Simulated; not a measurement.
# As2Cd2Ca, a composed functional: a self-consistent calculation at fixed positions

Program: an electronic-structure code (development build), plane waves with its own PAW datasets. The cell matches entry 7221220 of the Crystallography Open Database, at 1.043 times its volume per atom.

## Input

Lengths are in Å, energies in eV and positions fractional. Keys for the starting density, mixing and convergence are left out.

```yaml
crystal:
  lattice:
    - [4.45337028, 0.0, 0.0]
    - [-2.22668514, 3.85673428, 0.0]
    - [0.0, 0.0, 7.28604239]
  atoms:
    - { symbol: As, position: [0.3333, 0.6667, 0.2382] }
    - { symbol: As, position: [0.6667, 0.3333, 0.7618] }
    - { symbol: Cd, position: [0.3333, 0.6667, 0.6331] }
    - { symbol: Cd, position: [0.6667, 0.3333, 0.3669] }
    - { symbol: Ca, position: [0.0, 0.0, 0.0] }
kpoints:
  mp_grid: { grid: [5, 5, 3], shift: [0.0, 0.0, 0.5] }
magnetization:
  spin_polarized: false
scf:
  occupations: { method: fermi_dirac }
  lower_state_search: "off"
hamiltonian:
  pseudopotentials: { kind: paw }
  xc: { exchange: b88, correlation: pbe }
basis:
  ecutwfc: 420
```

## Result

- Free energy: -28104.8323 eV per cell, -5620.9665 eV per atom (its zero depends on the PAW datasets)
- Energy extrapolated to zero smearing: -28104.8300 eV per cell
- Valence electrons: 80
- k-points at the start of the run: 24
- Spin: not polarised

Electrons near each atom are the smooth valence density's integral over a sphere (radii in Å: As 1.40, Cd 1.40, Ca 1.40). The spheres may overlap, only waves up to 11 Å⁻¹ are summed, and the values aren't ionic charges.

| Atom | Electrons |
|---|---|
| As 1 | 14.10 |
| As 2 | 14.10 |
| Cd 3 | 18.73 |
| Cd 4 | 18.73 |
| Ca 5 | 8.39 |

Long-wave Fourier components of the smooth valence density, as its integral over the cell times exp(-iG·r), in electrons:

| h k l | d, Å | Re | Im |
|---|---|---|---|
| 0 0 1 | 7.286 | -14.0 | 0.00 |
| 0 1 0 | 3.857 | -20.5 | 0.00 |
| 1 0 0 | 3.857 | -20.5 | 0.00 |
| 1 -1 0 | 3.857 | -20.5 | 0.00 |
| 0 0 2 | 3.643 | -19.0 | 0.00 |
| 0 1 1 | 3.409 | 15.2 | 0.00 |
| 0 1 -1 | 3.409 | 14.9 | 0.00 |
| 1 0 1 | 3.409 | 14.9 | 0.00 |
| 1 0 -1 | 3.409 | 15.2 | 0.00 |
| 1 -1 1 | 3.409 | 15.3 | 0.00 |
| 1 -1 -1 | 3.409 | 14.9 | 0.00 |
| 0 1 2 | 2.648 | 38.9 | 0.00 |
| 0 1 -2 | 2.648 | -8.15 | 0.00 |
| 1 0 2 | 2.648 | -8.15 | 0.00 |

This state isn't known to be the ground state.
